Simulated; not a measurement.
# Ag2La, a composed functional: a self-consistent calculation at fixed positions

Program: an electronic-structure code (development build), plane waves with its own PAW datasets. The cell is a known structure type with other elements put in, at an estimated volume. It was generated, and needn't be a real material.

## Input

Lengths are in Å, energies in eV and positions fractional. Keys for the starting density, mixing and convergence are left out.

```yaml
crystal:
  lattice:
    - [4.767706, 0.0, 0.0]
    - [-2.383853, 4.128958, 0.0]
    - [0.0, 0.0, 3.508493]
  atoms:
    - { symbol: Ag, position: [0.3333, 0.6667, 0.45] }
    - { symbol: Ag, position: [0.6667, 0.3333, 0.55] }
    - { symbol: La, position: [0.0, 0.0, 0.0] }
kpoints:
  mp_grid: { grid: [3, 3, 3], shift: [0, 0, 0] }
magnetization:
  spin_polarized: false
scf:
  occupations: { method: fermi_dirac }
hamiltonian:
  pseudopotentials: { kind: paw }
  xc: { preset: r2scan0, exx: 0.081 }
basis:
  ecutwfc: 500
```

## Result

The hybrid ran on the mesh above. Its free energy and density were then corrected to a 4×4×5 mesh, by adding the change that an r2SCAN run showed between the two meshes.

- Free energy: -21472.8597 eV per cell, -7157.6199 eV per atom (its zero depends on the PAW datasets)
- Valence electrons: 49
- k-points at the start of the run: 10
- Spin: not polarised

Electrons near each atom are the smooth valence density's integral over a sphere (radii in Å: Ag 1.40, La 1.40). The spheres may overlap, only waves up to 11 Å⁻¹ are summed, and the values aren't ionic charges.

| Atom | Electrons |
|---|---|
| Ag 1 | 18.20 |
| Ag 2 | 18.20 |
| La 3 | 8.20 |

Long-wave Fourier components of the smooth valence density, as its integral over the cell times exp(-iG·r), in electrons:

| h k l | d, Å | Re | Im |
|---|---|---|---|
| 0 1 0 | 4.129 | -9.07 | 0.00 |
| 1 0 0 | 4.129 | -9.07 | 0.00 |
| 1 -1 0 | 4.129 | -9.09 | 0.00 |
| 0 0 1 | 3.509 | -21.7 | 0.00 |
| 0 1 1 | 2.674 | 20.3 | 0.00 |
| 0 1 -1 | 2.674 | 7.96 | 0.00 |
| 1 0 1 | 2.674 | 7.96 | 0.00 |
| 1 0 -1 | 2.674 | 20.3 | 0.00 |
| 1 -1 1 | 2.674 | 20.3 | 0.00 |
| 1 -1 -1 | 2.674 | 7.98 | 0.00 |
| 1 1 0 | 2.384 | 23.0 | 0.00 |
| 1 -2 0 | 2.384 | 23.0 | 0.00 |
| 2 -1 0 | 2.384 | 23.0 | 0.00 |
| 0 2 0 | 2.064 | -7.16 | 0.00 |

This state isn't known to be the ground state.
